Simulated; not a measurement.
# LaO3Al, PBE: a self-consistent calculation at fixed positions

Program: an electronic-structure code (development build), plane waves with its own PAW datasets. The cell matches entry 2206576 of the Crystallography Open Database, at 1.018 times its volume per atom.

## Input

Lengths are in Å, energies in eV and positions fractional. Keys for the starting density, mixing and convergence are left out.

```yaml
crystal:
  lattice:
    - [3.813372, 0.0, 0.0]
    - [0.0, 3.813372, 0.0]
    - [0.0, 0.0, 3.813372]
  atoms:
    - { symbol: La, position: [0.5, 0.5, 0.5] }
    - { symbol: O, position: [0.5, 0.0, 0.0] }
    - { symbol: O, position: [0.0, 0.5, 0.0] }
    - { symbol: O, position: [0.0, 0.0, 0.5] }
    - { symbol: Al, position: [0.0, 0.0, 0.0] }
kpoints:
  mp_grid: { grid: [5, 5, 5], shift: [0.5, 0.5, 0.5] }
magnetization:
  spin_polarized: false
scf:
  occupations: { method: gaussian, width: 0.2742 }
  lower_state_search: "off"
hamiltonian:
  pseudopotentials: { kind: paw }
  xc: pbe
basis:
  ecutwfc: 420
```

## Result

- Free energy: -8498.8292 eV per cell, -1699.7658 eV per atom (its zero depends on the PAW datasets)
- Energy extrapolated to zero smearing: -8498.8292 eV per cell
- Valence electrons: 32
- k-points at the start of the run: 10
- Spin: not polarised

Electrons near each atom are the smooth valence density's integral over a sphere (radii in Å: La 1.40, O 0.95, Al 1.40). The spheres may overlap, only waves up to 11 Å⁻¹ are summed, and the values aren't ionic charges.

| Atom | Electrons |
|---|---|
| La 1 | 8.16 |
| O 2 | 5.79 |
| O 3 | 5.79 |
| O 4 | 5.79 |
| Al 5 | 3.91 |

Long-wave Fourier components of the smooth valence density, as its integral over the cell times exp(-iG·r), in electrons:

| h k l | d, Å | Re | Im |
|---|---|---|---|
| 0 0 1 | 3.813 | 0.48 | 0.00 |
| 0 1 0 | 3.813 | 0.48 | 0.00 |
| 1 0 0 | 3.813 | 0.48 | 0.00 |
| 0 1 1 | 2.696 | -0.66 | 0.00 |
| 0 1 -1 | 2.696 | -0.66 | 0.00 |
| 1 0 1 | 2.696 | -0.66 | 0.00 |
| 1 0 -1 | 2.696 | -0.66 | 0.00 |
| 1 1 0 | 2.696 | -0.66 | 0.00 |
| 1 -1 0 | 2.696 | -0.66 | 0.00 |
| 1 1 1 | 2.202 | -12.4 | 0.00 |
| 1 1 -1 | 2.202 | -12.4 | 0.00 |
| 1 -1 1 | 2.202 | -12.4 | 0.00 |
| 1 -1 -1 | 2.202 | -12.4 | 0.00 |
| 0 0 2 | 1.907 | 9.56 | 0.00 |

This state isn't known to be the ground state.
